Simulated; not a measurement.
# Si2O4, r2SCAN: a self-consistent calculation at fixed positions

Program: an electronic-structure code (development build), plane waves with its own PAW datasets. The cell matches entry 1010944 of the Crystallography Open Database, at 1.034 times its volume per atom.

## Input

Lengths are in Å, energies in eV and positions fractional. Keys for the starting density, mixing and convergence are left out.

```yaml
crystal:
  lattice:
    - [0.0, 3.59967772, 3.59967772]
    - [3.59967772, 0.0, 3.59967772]
    - [3.59967772, 3.59967772, 0.0]
  atoms:
    - { symbol: Si, position: [0.0, 0.0, 0.0] }
    - { symbol: Si, position: [0.25, 0.25, 0.25] }
    - { symbol: O, position: [0.125, 0.125, 0.125] }
    - { symbol: O, position: [0.625, 0.125, 0.125] }
    - { symbol: O, position: [0.125, 0.125, 0.625] }
    - { symbol: O, position: [0.125, 0.625, 0.125] }
kpoints:
  mp_grid: { grid: [4, 4, 4], shift: [0.0, 0.0, 0.0] }
magnetization:
  spin_polarized: false
scf:
  occupations: { method: fermi_dirac }
  lower_state_search: "off"
hamiltonian:
  pseudopotentials: { kind: paw }
  xc: r2scan
basis:
  ecutwfc: 500
```

## Result

- Free energy: -3559.6824 eV per cell, -593.2804 eV per atom (its zero depends on the PAW datasets)
- Energy extrapolated to zero smearing: -3559.6824 eV per cell
- Valence electrons: 32
- k-points at the start of the run: 8
- Spin: not polarised

Electrons near each atom are the smooth valence density's integral over a sphere (radii in Å: Si 1.40, O 0.95). The spheres may overlap, only waves up to 11 Å⁻¹ are summed, and the values aren't ionic charges.

| Atom | Electrons |
|---|---|
| Si 1 | 8.46 |
| Si 2 | 8.46 |
| O 3 | 6.12 |
| O 4 | 6.12 |
| O 5 | 6.12 |
| O 6 | 6.12 |

Long-wave Fourier components of the smooth valence density, as its integral over the cell times exp(-iG·r), in electrons:

| h k l | d, Å | Re | Im |
|---|---|---|---|
| 0 0 1 | 4.157 | 9.23 | -9.23 |
| 0 1 0 | 4.157 | 9.23 | -9.23 |
| 1 0 0 | 4.157 | 9.23 | -9.23 |
| 1 1 1 | 4.157 | 9.23 | 9.23 |
| 1 2 1 | 2.545 | 0.93 | 0.00 |
| 2 1 1 | 2.545 | 0.93 | 0.00 |
| 0 1 -1 | 2.545 | 0.93 | 0.00 |
| 1 0 -1 | 2.545 | 0.93 | 0.00 |
| 1 1 2 | 2.545 | 0.93 | 0.00 |
| 1 -1 0 | 2.545 | 0.93 | 0.00 |
| 0 1 2 | 2.171 | -4.73 | -4.73 |
| 0 2 1 | 2.171 | -4.73 | -4.73 |
| 1 0 2 | 2.171 | -4.73 | -4.73 |
| 1 1 -1 | 2.171 | -4.73 | 4.73 |

This state isn't known to be the ground state.
